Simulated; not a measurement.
# LuNi5, PBE0: a self-consistent calculation at fixed positions

Program: an electronic-structure code (development build), plane waves with its own PAW datasets. The cell is strained, with displaced atoms. It was generated, and needn't be a real material.

## Input

Lengths are in Å, energies in eV and positions fractional. Keys for the starting density, mixing and convergence are left out.

```yaml
crystal:
  lattice:
    - [4.805172, 0.007025, 0.005493]
    - [-2.396502, 4.161259, -0.00135]
    - [0.00451, 0.001324, 3.94397]
  atoms:
    - { symbol: Lu, position: [0.001665, 0.991228, 0.004297] }
    - { symbol: Ni, position: [0.529192, 0.006368, 0.48353] }
    - { symbol: Ni, position: [0.497351, 0.492352, 0.497123] }
    - { symbol: Ni, position: [0.000896, 0.504058, 0.520689] }
    - { symbol: Ni, position: [0.349467, 0.660601, 0.997713] }
    - { symbol: Ni, position: [0.667953, 0.316723, 0.954482] }
kpoints:
  mp_grid: { grid: [3, 3, 3], shift: [0, 0, 0] }
magnetization:
  spin_polarized: false
scf:
  occupations: { method: cold, width: 0.0517 }
hamiltonian:
  pseudopotentials: { kind: paw }
  xc: pbe0
basis:
  ecutwfc: 420
```

## Result

The hybrid ran on the mesh above. Its free energy and density were then corrected to a 4×4×5 mesh, by adding the change that a PBE run showed between the two meshes.

- Free energy: -43919.5579 eV per cell, -7319.9263 eV per atom (its zero depends on the PAW datasets)
- Valence electrons: 115
- k-points at the start of the run: 14
- Spin: not polarised

Electrons near each atom are the smooth valence density's integral over a sphere (radii in Å: Lu 1.40, Ni 1.38). The spheres may overlap, only waves up to 11 Å⁻¹ are summed, and the values aren't ionic charges.

| Atom | Electrons |
|---|---|
| Lu 1 | 22.91 |
| Ni 2 | 18.02 |
| Ni 3 | 18.01 |
| Ni 4 | 18.03 |
| Ni 5 | 18.01 |
| Ni 6 | 18.09 |

Long-wave Fourier components of the smooth valence density, as its integral over the cell times exp(-iG·r), in electrons:

| h k l | d, Å | Re | Im |
|---|---|---|---|
| 1 0 0 | 4.168 | -11.9 | 3.19 |
| 0 1 0 | 4.165 | -10.0 | -0.90 |
| 1 -1 0 | 4.157 | -10.4 | 2.02 |
| 0 0 1 | 3.944 | 4.06 | 4.12 |
| 1 0 1 | 2.868 | 12.8 | -1.08 |
| 0 1 1 | 2.865 | 20.8 | -3.61 |
| 1 -1 1 | 2.864 | 20.2 | -3.60 |
| 0 1 -1 | 2.863 | 14.4 | 6.33 |
| 1 0 -1 | 2.861 | 18.6 | -2.90 |
| 1 -1 -1 | 2.859 | 14.0 | 3.15 |
| 1 1 0 | 2.407 | 27.0 | 4.87 |
| 2 -1 0 | 2.403 | 25.6 | -9.30 |
| 1 -2 0 | 2.401 | 26.2 | -3.76 |
| 2 0 0 | 2.084 | 35.8 | -2.94 |

This state isn't known to be the ground state.
